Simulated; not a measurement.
# InCs2F6Na, a composed functional: a self-consistent calculation at fixed positions

Program: an electronic-structure code (development build), plane waves with its own PAW datasets. The cell is a known structure type with other elements put in, at an estimated volume. It was generated, and needn't be a real material.

## Input

Lengths are in Å, energies in eV and positions fractional. Keys for the starting density, mixing and convergence are left out.

```yaml
crystal:
  lattice:
    - [0.0, 4.573845, 4.573845]
    - [4.573845, 0.0, 4.573845]
    - [4.573845, 4.573845, 0.0]
  atoms:
    - { symbol: In, position: [0.5, 0.5, 0.5] }
    - { symbol: Cs, position: [0.25, 0.25, 0.25] }
    - { symbol: Cs, position: [0.75, 0.75, 0.75] }
    - { symbol: F, position: [0.73859, 0.26141, 0.26141] }
    - { symbol: F, position: [0.26141, 0.73859, 0.26141] }
    - { symbol: F, position: [0.26141, 0.73859, 0.73859] }
    - { symbol: F, position: [0.73859, 0.26141, 0.73859] }
    - { symbol: F, position: [0.26141, 0.26141, 0.73859] }
    - { symbol: F, position: [0.73859, 0.73859, 0.26141] }
    - { symbol: Na, position: [0.0, 0.0, 0.0] }
kpoints:
  mp_grid: { grid: [4, 4, 4], shift: [0.0, 0.0, 0.0] }
magnetization:
  spin_polarized: false
scf:
  occupations: { method: fermi_dirac }
  lower_state_search: "off"
hamiltonian:
  pseudopotentials: { kind: paw }
  xc: { exchange: r2scan, correlation: pbesol }
basis:
  ecutwfc: 500
```

## Result

- Free energy: -23383.5399 eV per cell, -2338.3540 eV per atom (its zero depends on the PAW datasets)
- Energy extrapolated to zero smearing: -23383.5399 eV per cell
- Valence electrons: 82
- k-points at the start of the run: 8
- Spin: not polarised

Electrons near each atom are the smooth valence density's integral over a sphere (radii in Å: In 1.40, Cs 1.40, F 0.96, Na 1.40). The spheres may overlap, only waves up to 11 Å⁻¹ are summed, and the values aren't ionic charges.

| Atom | Electrons |
|---|---|
| In 1 | 11.26 |
| Cs 2 | 6.69 |
| Cs 3 | 6.69 |
| F 4 | 6.72 |
| F 5 | 6.72 |
| F 6 | 6.72 |
| F 7 | 6.72 |
| F 8 | 6.72 |
| F 9 | 6.72 |
| Na 10 | 8.25 |

Long-wave Fourier components of the smooth valence density, as its integral over the cell times exp(-iG·r), in electrons:

| h k l | d, Å | Re | Im |
|---|---|---|---|
| 0 1 0 | 5.281 | -5.26 | 0.00 |
| 1 0 0 | 5.281 | -5.26 | 0.00 |
| 1 1 1 | 5.281 | -5.26 | 0.00 |
| 0 0 1 | 5.281 | -5.26 | 0.00 |
| 0 1 1 | 4.574 | 19.5 | 0.00 |
| 1 0 1 | 4.574 | 19.5 | 0.00 |
| 1 1 0 | 4.574 | 19.5 | 0.00 |
| 0 1 -1 | 3.234 | 10.3 | 0.00 |
| 1 0 -1 | 3.234 | 10.3 | 0.00 |
| 1 1 2 | 3.234 | 10.3 | 0.00 |
| 1 2 1 | 3.234 | 10.3 | 0.00 |
| 1 -1 0 | 3.234 | 10.3 | 0.00 |
| 2 1 1 | 3.234 | 10.3 | 0.00 |
| 0 1 2 | 2.758 | 0.21 | 0.00 |

This state isn't known to be the ground state.
